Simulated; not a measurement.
# H2Zr2C, PBE: a self-consistent calculation at fixed positions

Program: an electronic-structure code (development build), plane waves with its own PAW datasets. The cell is a known structure type with other elements put in, at an estimated volume. It was generated, and needn't be a real material.

## Input

Lengths are in Å, energies in eV and positions fractional. Keys for the starting density, mixing and convergence are left out.

```yaml
crystal:
  lattice:
    - [1.627862, 2.819537, 0.0]
    - [-1.627862, 2.819537, 0.0]
    - [0.0, 0.0, 5.341271]
  atoms:
    - { symbol: H, position: [0.3333, 0.3334, 0.607] }
    - { symbol: H, position: [0.6667, 0.6666, 0.393] }
    - { symbol: Zr, position: [0.3333, 0.3334, 0.2265] }
    - { symbol: Zr, position: [0.6667, 0.6666, 0.7735] }
    - { symbol: C, position: [0.0, 0.0, 0.0] }
kpoints:
  mp_grid: { grid: [6, 6, 4], shift: [0.0, 0.0, 0.5] }
magnetization:
  spin_polarized: false
scf:
  occupations: { method: fermi_dirac }
  lower_state_search: "off"
hamiltonian:
  pseudopotentials: { kind: paw }
  xc: pbe
basis:
  ecutwfc: 420
```

## Result

- Free energy: -8654.1004 eV per cell, -1730.8201 eV per atom (its zero depends on the PAW datasets)
- Energy extrapolated to zero smearing: -8654.0895 eV per cell
- Valence electrons: 30
- k-points at the start of the run: 42
- Spin: not polarised

Electrons near each atom are the smooth valence density's integral over a sphere (radii in Å: H 0.66, Zr 1.40, C 1.06). The spheres may overlap, only waves up to 11 Å⁻¹ are summed, and the values aren't ionic charges.

| Atom | Electrons |
|---|---|
| H 1 | 0.74 |
| H 2 | 0.74 |
| Zr 3 | 10.46 |
| Zr 4 | 10.46 |
| C 5 | 4.07 |

Long-wave Fourier components of the smooth valence density, as its integral over the cell times exp(-iG·r), in electrons:

| h k l | d, Å | Re | Im |
|---|---|---|---|
| 0 0 1 | 5.341 | 4.85 | 0.00 |
| 0 1 0 | 2.820 | -3.88 | 0.00 |
| 1 1 0 | 2.820 | -3.87 | 0.00 |
| 1 0 0 | 2.820 | -3.87 | 0.00 |
| 0 0 2 | 2.671 | -7.36 | 0.00 |
| 0 1 1 | 2.494 | -5.60 | 0.00 |
| 0 1 -1 | 2.494 | 9.01 | 0.00 |
| 1 0 1 | 2.494 | -5.60 | 0.00 |
| 1 0 -1 | 2.494 | 9.02 | 0.00 |
| 1 1 1 | 2.494 | 9.02 | 0.00 |
| 1 1 -1 | 2.494 | -5.60 | 0.00 |
| 0 1 2 | 1.939 | 1.64 | 0.00 |
| 0 1 -2 | 1.939 | 6.13 | 0.00 |
| 1 0 2 | 1.939 | 1.64 | 0.00 |

This state isn't known to be the ground state.
